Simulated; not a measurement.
# F6HgPd, RPBE with spin-orbit coupling: a self-consistent calculation at fixed positions

Program: an electronic-structure code (development build), plane waves with its own PAW datasets. The cell is a known structure type with other elements put in, at an estimated volume. It was generated, and needn't be a real material.

## Input

Lengths are in Å, energies in eV and positions fractional. Keys for the starting density, mixing and convergence are left out.

```yaml
crystal:
  lattice:
    - [5.093629, 0.0, 0.0]
    - [-2.546814, 4.411213, 0.0]
    - [-2.546814, 1.470404, 4.809539]
  atoms:
    - { symbol: F, position: [0.25, 0.083, 0.751] }
    - { symbol: F, position: [0.917, 0.416, 0.751] }
    - { symbol: F, position: [0.584, 0.75, 0.751] }
    - { symbol: F, position: [0.75, 0.917, 0.249] }
    - { symbol: F, position: [0.083, 0.584, 0.249] }
    - { symbol: F, position: [0.416, 0.25, 0.249] }
    - { symbol: Hg, position: [0.5, 0.5, 0.5] }
    - { symbol: Pd, position: [0.0, 0.0, 0.0] }
kpoints:
  mp_grid: { grid: [4, 4, 4], shift: [0.0, 0.0, 0.5] }
magnetization:
  noncollinear: true
  spin_orbit: true
scf:
  occupations: { method: methfessel_paxton, width: 0.0659 }
hamiltonian:
  pseudopotentials: { kind: paw_fr }
  xc: rpbe
basis:
  ecutwfc: 420
```

## Result

- Free energy: -25706.3397 eV per cell, -3213.2925 eV per atom (its zero depends on the PAW datasets)
- Energy extrapolated to zero smearing: -25706.3397 eV per cell
- Valence electrons: 80
- k-points at the start of the run: 64 (the crystal's symmetry wasn't imposed)
- Spin: spinor wavefunctions, with every site's spin moment under 0.01 μB

Electrons near each atom are the smooth valence density's integral over a sphere (radii in Å: F 0.96, Hg 1.40, Pd 1.40). The spheres may overlap, only waves up to 11 Å⁻¹ are summed, and the values aren't ionic charges.

| Atom | Electrons |
|---|---|
| F 1 | 6.66 |
| F 2 | 6.66 |
| F 3 | 6.66 |
| F 4 | 6.66 |
| F 5 | 6.66 |
| F 6 | 6.66 |
| Hg 7 | 18.79 |
| Pd 8 | 17.10 |

Long-wave Fourier components of the smooth valence density, as its integral over the cell times exp(-iG·r), in electrons:

| h k l | d, Å | Re | Im |
|---|---|---|---|
| 0 0 1 | 4.809 | -1.24 | 0.00 |
| 0 1 0 | 4.218 | -1.36 | 0.00 |
| 1 0 0 | 4.218 | -1.36 | 0.00 |
| 1 -1 -1 | 4.218 | -1.36 | 0.00 |
| 0 1 1 | 3.763 | 27.5 | 0.00 |
| 1 0 -1 | 3.763 | 27.5 | 0.00 |
| 1 -1 0 | 3.763 | 27.5 | 0.00 |
| 0 1 -1 | 2.792 | 22.4 | 0.00 |
| 1 0 1 | 2.792 | 22.4 | 0.00 |
| 1 -1 -2 | 2.792 | 22.4 | 0.00 |
| 1 1 0 | 2.547 | 5.93 | 0.00 |
| 1 -2 -1 | 2.547 | 5.93 | 0.00 |
| 2 -1 -1 | 2.547 | 5.93 | 0.00 |
| 1 -1 1 | 2.415 | -0.78 | 0.00 |

This state isn't known to be the ground state.
